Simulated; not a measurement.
# SLu, PBE: a self-consistent calculation at fixed positions

Program: an electronic-structure code (development build), plane waves with its own PAW datasets. The cell is a known structure type with other elements put in, at an estimated volume. It was generated, and needn't be a real material.

## Input

Lengths are in Å, energies in eV and positions fractional. Keys for the starting density, mixing and convergence are left out.

```yaml
crystal:
  lattice:
    - [0.0, 2.674506, 2.674506]
    - [2.674506, 0.0, 2.674506]
    - [2.674506, 2.674506, 0.0]
  atoms:
    - { symbol: S, position: [0.5, 0.5, 0.5] }
    - { symbol: Lu, position: [0.0, 0.0, 0.0] }
kpoints:
  mp_grid: { grid: [6, 6, 6], shift: [0.0, 0.0, 0.0] }
magnetization:
  spin_polarized: false
scf:
  occupations: { method: gaussian, width: 0.0224 }
  lower_state_search: "off"
hamiltonian:
  pseudopotentials: { kind: paw }
  xc: pbe
basis:
  ecutwfc: 420
```

## Result

- Free energy: -15638.1367 eV per cell, -7819.0683 eV per atom (its zero depends on the PAW datasets)
- Energy extrapolated to zero smearing: -15638.1365 eV per cell
- Valence electrons: 31
- k-points at the start of the run: 16
- Spin: not polarised

Electrons near each atom are the smooth valence density's integral over a sphere (radii in Å: S 1.32, Lu 1.40). The spheres may overlap, only waves up to 11 Å⁻¹ are summed, and the values aren't ionic charges.

| Atom | Electrons |
|---|---|
| S 1 | 5.59 |
| Lu 2 | 23.04 |

Long-wave Fourier components of the smooth valence density, as its integral over the cell times exp(-iG·r), in electrons:

| h k l | d, Å | Re | Im |
|---|---|---|---|
| 0 1 0 | 3.088 | 14.7 | 0.00 |
| 1 0 0 | 3.088 | 14.7 | 0.00 |
| 1 1 1 | 3.088 | 14.7 | 0.00 |
| 0 0 1 | 3.088 | 14.7 | 0.00 |
| 0 1 1 | 2.675 | 18.1 | 0.00 |
| 1 0 1 | 2.675 | 18.1 | 0.00 |
| 1 1 0 | 2.675 | 18.1 | 0.00 |
| 1 1 2 | 1.891 | 12.4 | 0.00 |
| 1 -1 0 | 1.891 | 12.4 | 0.00 |
| 0 1 -1 | 1.891 | 12.4 | 0.00 |
| 1 0 -1 | 1.891 | 12.4 | 0.00 |
| 1 2 1 | 1.891 | 12.4 | 0.00 |
| 2 1 1 | 1.891 | 12.4 | 0.00 |
| 0 2 1 | 1.613 | 9.52 | 0.00 |

This state isn't known to be the ground state.
